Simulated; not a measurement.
# H2Y2Mo, r2SCAN: a self-consistent calculation at fixed positions

Program: an electronic-structure code (development build), plane waves with its own PAW datasets. The cell is a known structure type with other elements put in, at an estimated volume. It was generated, and needn't be a real material.

## Input

Lengths are in Å, energies in eV and positions fractional. Keys for the starting density, mixing and convergence are left out.

```yaml
crystal:
  lattice:
    - [1.874335, 3.24644, 0.0]
    - [-1.874335, 3.24644, 0.0]
    - [0.0, 0.0, 6.149987]
  atoms:
    - { symbol: H, position: [0.3333, 0.3334, 0.607] }
    - { symbol: H, position: [0.6667, 0.6666, 0.393] }
    - { symbol: "Y", position: [0.3333, 0.3334, 0.2265] }
    - { symbol: "Y", position: [0.6667, 0.6666, 0.7735] }
    - { symbol: Mo, position: [0.0, 0.0, 0.0] }
kpoints:
  mp_grid: { grid: [6, 6, 3], shift: [0.0, 0.0, 0.0] }
magnetization:
  spin_polarized: false
scf:
  occupations: { method: fermi_dirac }
  lower_state_search: "off"
hamiltonian:
  pseudopotentials: { kind: paw }
  xc: r2scan
basis:
  ecutwfc: 500
```

## Result

- Free energy: -12715.5568 eV per cell, -2543.1114 eV per atom (its zero depends on the PAW datasets)
- Energy extrapolated to zero smearing: -12715.4730 eV per cell
- Valence electrons: 38
- k-points at the start of the run: 34
- Spin: not polarised

Electrons near each atom are the smooth valence density's integral over a sphere (radii in Å: H 0.66, Y 1.40, Mo 1.40). The spheres may overlap, only waves up to 11 Å⁻¹ are summed, and the values aren't ionic charges.

| Atom | Electrons |
|---|---|
| H 1 | 0.65 |
| H 2 | 0.65 |
| Y 3 | 9.30 |
| Y 4 | 9.30 |
| Mo 5 | 13.34 |

Long-wave Fourier components of the smooth valence density, as its integral over the cell times exp(-iG·r), in electrons:

| h k l | d, Å | Re | Im |
|---|---|---|---|
| 0 0 1 | 6.150 | 13.3 | 0.00 |
| 0 1 0 | 3.246 | 1.91 | 0.00 |
| 1 0 0 | 3.246 | 1.92 | 0.00 |
| 1 1 0 | 3.246 | 1.92 | 0.00 |
| 0 0 2 | 3.075 | -1.99 | 0.00 |
| 0 1 1 | 2.871 | -0.47 | 0.00 |
| 0 1 -1 | 2.871 | 15.1 | 0.00 |
| 1 0 1 | 2.871 | -0.48 | 0.00 |
| 1 0 -1 | 2.871 | 15.1 | 0.00 |
| 1 1 1 | 2.871 | 15.1 | 0.00 |
| 1 1 -1 | 2.871 | -0.48 | 0.00 |
| 0 1 2 | 2.232 | 5.85 | 0.00 |
| 0 1 -2 | 2.232 | 11.2 | 0.00 |
| 1 0 2 | 2.232 | 5.85 | 0.00 |

This state isn't known to be the ground state.
